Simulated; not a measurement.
# Cd2Sb2Ca, a composed functional: a self-consistent calculation at fixed positions

Program: an electronic-structure code (development build), plane waves with its own PAW datasets. The cell is a slab in vacuum. It was generated, and needn't be a real material.

## Input

Lengths are in Å, energies in eV and positions fractional. Keys for the starting density, mixing and convergence are left out.

```yaml
crystal:
  lattice:
    - [7.714762, 0.0, 0.0]
    - [0.008193, -4.721816, 0.0]
    - [0.0, 0.0, 13.016691]
  atoms:
    - { symbol: Cd, position: [0.628049, 0.413492, 0.067922] }
    - { symbol: Cd, position: [0.331481, 0.993793, 0.16769] }
    - { symbol: Sb, position: [0.277872, 0.377304, 0.070328] }
    - { symbol: Sb, position: [0.787833, 0.855372, 0.163571] }
    - { symbol: Ca, position: [0.017734, 0.491303, 0.272295] }
kpoints:
  mp_grid: { grid: [3, 4, 1], shift: [0.0, 0.5, 0.0] }
magnetization:
  spin_polarized: false
scf:
  occupations: { method: fermi_dirac }
  lower_state_search: "off"
hamiltonian:
  pseudopotentials: { kind: paw }
  xc: { exchange: { slater: 0.74, b88: 0.26 }, correlation: lyp }
basis:
  ecutwfc: 420
```

## Result

- Free energy: -30662.7005 eV per cell, -6132.5401 eV per atom (its zero depends on the PAW datasets)
- Energy extrapolated to zero smearing: -30662.6637 eV per cell
- Valence electrons: 80
- k-points at the start of the run: 6
- Spin: not polarised

Electrons near each atom are the smooth valence density's integral over a sphere (radii in Å: Cd 1.40, Sb 1.40, Ca 1.40). The spheres may overlap, only waves up to 11 Å⁻¹ are summed, and the values aren't ionic charges.

| Atom | Electrons |
|---|---|
| Cd 1 | 18.72 |
| Cd 2 | 18.94 |
| Sb 3 | 13.35 |
| Sb 4 | 13.12 |
| Ca 5 | 8.39 |

Long-wave Fourier components of the smooth valence density, as its integral over the cell times exp(-iG·r), in electrons:

| h k l | d, Å | Re | Im |
|---|---|---|---|
| 0 0 1 | 13.017 | 46.9 | -53.1 |
| 1 0 0 | 7.715 | -12.6 | -3.85 |
| 1 0 1 | 6.637 | -21.0 | 2.07 |
| 1 0 -1 | 6.637 | -13.6 | -4.03 |
| 0 0 2 | 6.508 | -3.41 | -49.0 |
| 1 0 2 | 4.975 | -15.5 | 20.4 |
| 1 0 -2 | 4.975 | -11.3 | -13.7 |
| 0 1 0 | 4.722 | -6.05 | -7.17 |
| 0 1 1 | 4.439 | -6.45 | -13.7 |
| 0 1 -1 | 4.439 | -8.59 | -5.99 |
| 0 0 3 | 4.339 | -17.4 | -20.2 |
| 1 1 0 | 4.030 | -11.7 | 0.03 |
| 1 -1 0 | 4.024 | 7.56 | -16.8 |
| 2 0 0 | 3.857 | -21.5 | 4.83 |

This state isn't known to be the ground state.
